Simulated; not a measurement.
# Sn2P2O6H2N, r2SCAN: a self-consistent calculation at fixed positions

Program: an electronic-structure code (development build), plane waves with its own PAW datasets. The cell is a crystal's, with a point defect. It was generated, and needn't be a real material.

## Input

Lengths are in Å, energies in eV and positions fractional. Keys for the starting density, mixing and convergence are left out.

```yaml
crystal:
  lattice:
    - [4.62929, 0.106369, 3.785869]
    - [3.4858, -5.932949, -0.138193]
    - [2.523521, -0.002521, -3.945924]
  atoms:
    - { symbol: Sn, position: [0.746875, 0.29935, 0.781071] }
    - { symbol: Sn, position: [0.04142, 0.728889, 0.609533] }
    - { symbol: P, position: [0.352477, 0.281116, 0.258111] }
    - { symbol: P, position: [0.66406, 0.67843, 0.056547] }
    - { symbol: O, position: [0.591262, 0.159597, 0.167318] }
    - { symbol: O, position: [0.764566, 0.830446, 0.902598] }
    - { symbol: O, position: [0.12577, 0.434089, 0.968041] }
    - { symbol: O, position: [0.558299, 0.593462, 0.870743] }
    - { symbol: O, position: [0.397842, 0.399338, 0.4852] }
    - { symbol: O, position: [0.817029, 0.605608, 0.351718] }
    - { symbol: H, position: [0.282502, 0.142843, 0.366158] }
    - { symbol: H, position: [0.41517, 0.844902, 0.057616] }
    - { symbol: "N", position: [0.256287, 0.103239, 0.762949] }
kpoints:
  mp_grid: { grid: [4, 3, 4], shift: [0.5, 0.0, 0.0] }
magnetization:
  spin_polarized: false
scf:
  occupations: { method: fermi_dirac }
  lower_state_search: "off"
hamiltonian:
  pseudopotentials: { kind: paw }
  xc: r2scan
basis:
  ecutwfc: 500
```

## Result

- Free energy: -17416.2269 eV per cell, -1339.7098 eV per atom (its zero depends on the PAW datasets)
- Energy extrapolated to zero smearing: -17416.1158 eV per cell
- Valence electrons: 81
- k-points at the start of the run: 24
- Spin: not polarised

Electrons near each atom are the smooth valence density's integral over a sphere (radii in Å: Sn 1.40, P 1.39, O 0.95, H 0.66, N 1.02). The spheres may overlap, only waves up to 11 Å⁻¹ are summed, and the values aren't ionic charges.

| Atom | Electrons |
|---|---|
| Sn 1 | 12.12 |
| Sn 2 | 12.09 |
| P 3 | 8.46 |
| P 4 | 10.72 |
| O 5 | 5.88 |
| O 6 | 6.02 |
| O 7 | 5.91 |
| O 8 | 6.10 |
| O 9 | 5.89 |
| O 10 | 6.07 |
| H 11 | 0.99 |
| H 12 | 0.71 |
| N 13 | 4.26 |

Long-wave Fourier components of the smooth valence density, as its integral over the cell times exp(-iG·r), in electrons:

| h k l | d, Å | Re | Im |
|---|---|---|---|
| 0 1 0 | 5.982 | -15.5 | -1.36 |
| 1 0 0 | 5.396 | -1.69 | 11.1 |
| 1 1 0 | 5.244 | -5.29 | 11.8 |
| 0 0 1 | 4.341 | 4.42 | 14.7 |
| 0 1 1 | 4.331 | -0.13 | -5.39 |
| 1 0 -1 | 3.888 | -4.05 | 1.38 |
| 1 1 1 | 3.471 | -0.84 | 1.98 |
| 1 -1 0 | 3.367 | 2.87 | -13.9 |
| 1 -1 -1 | 3.291 | -1.90 | 17.4 |
| 1 2 0 | 3.257 | -3.06 | -7.28 |
| 1 1 -1 | 3.230 | -8.41 | -19.4 |
| 1 0 1 | 3.034 | -8.91 | 14.0 |
| 0 1 -1 | 3.033 | 3.78 | -1.81 |
| 0 2 1 | 3.022 | -3.83 | -5.53 |

This state isn't known to be the ground state.
